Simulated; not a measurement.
# O4As2Na2, a composed functional: a self-consistent calculation at fixed positions

Program: an electronic-structure code (development build), plane waves with its own PAW datasets. The cell is a known structure type with other elements put in, at an estimated volume. It was generated, and needn't be a real material.

## Input

Lengths are in Å, energies in eV and positions fractional. Keys for the starting density, mixing and convergence are left out.

```yaml
crystal:
  lattice:
    - [0.0, 3.622195, 3.622195]
    - [3.622195, 0.0, 3.622195]
    - [3.622195, 3.622195, 0.0]
  atoms:
    - { symbol: O, position: [0.125, 0.125, 0.125] }
    - { symbol: O, position: [0.625, 0.125, 0.125] }
    - { symbol: O, position: [0.125, 0.125, 0.625] }
    - { symbol: O, position: [0.125, 0.625, 0.125] }
    - { symbol: As, position: [0.0, 0.0, 0.0] }
    - { symbol: As, position: [0.25, 0.25, 0.25] }
    - { symbol: Na, position: [0.5, 0.5, 0.5] }
    - { symbol: Na, position: [0.75, 0.75, 0.75] }
kpoints:
  mp_grid: { grid: [3, 3, 3], shift: [0, 0, 0] }
magnetization:
  spin_polarized: false
scf:
  occupations: { method: methfessel_paxton, width: 0.0636 }
hamiltonian:
  pseudopotentials: { kind: paw }
  xc:
    exchange: pbe
    correlation: pbe
    exx: { coeff: 0.494, omega: 0.235 }
basis:
  ecutwfc: 420
```

## Result

The hybrid ran on the mesh above. Its free energy and density were then corrected to a 4×4×4 mesh, by adding the change that a PBE run showed between the two meshes.

- Free energy: -14938.6516 eV per cell, -1867.3314 eV per atom (its zero depends on the PAW datasets)
- Valence electrons: 72
- k-points at the start of the run: 4
- Spin: not polarised

Electrons near each atom are the smooth valence density's integral over a sphere (radii in Å: O 0.95, As 1.40, Na 1.40). The spheres may overlap, only waves up to 11 Å⁻¹ are summed, and the values aren't ionic charges.

| Atom | Electrons |
|---|---|
| O 1 | 6.33 |
| O 2 | 6.33 |
| O 3 | 6.33 |
| O 4 | 6.33 |
| As 5 | 18.86 |
| As 6 | 18.86 |
| Na 7 | 8.53 |
| Na 8 | 8.53 |

Long-wave Fourier components of the smooth valence density, as the integral over the cell of the density times exp(-iG·r), in electrons:

| h k l | d, Å | Re | Im |
|---|---|---|---|
| 0 0 1 | 4.183 | 11.3 | -11.3 |
| 0 1 0 | 4.183 | 11.3 | -11.3 |
| 1 0 0 | 4.183 | 11.3 | -11.3 |
| 1 1 1 | 4.183 | 11.3 | 11.3 |
| 0 1 -1 | 2.561 | 30.0 | 0.00 |
| 1 0 -1 | 2.561 | 30.0 | 0.00 |
| 1 1 2 | 2.561 | 30.0 | 0.00 |
| 1 2 1 | 2.561 | 30.0 | 0.00 |
| 1 -1 0 | 2.561 | 30.0 | 0.00 |
| 2 1 1 | 2.561 | 30.0 | 0.00 |
| 0 1 2 | 2.184 | -2.80 | -2.80 |
| 0 2 1 | 2.184 | -2.80 | -2.80 |
| 1 0 2 | 2.184 | -2.80 | -2.80 |
| 2 0 1 | 2.184 | -2.80 | -2.80 |

This state isn't known to be the ground state.
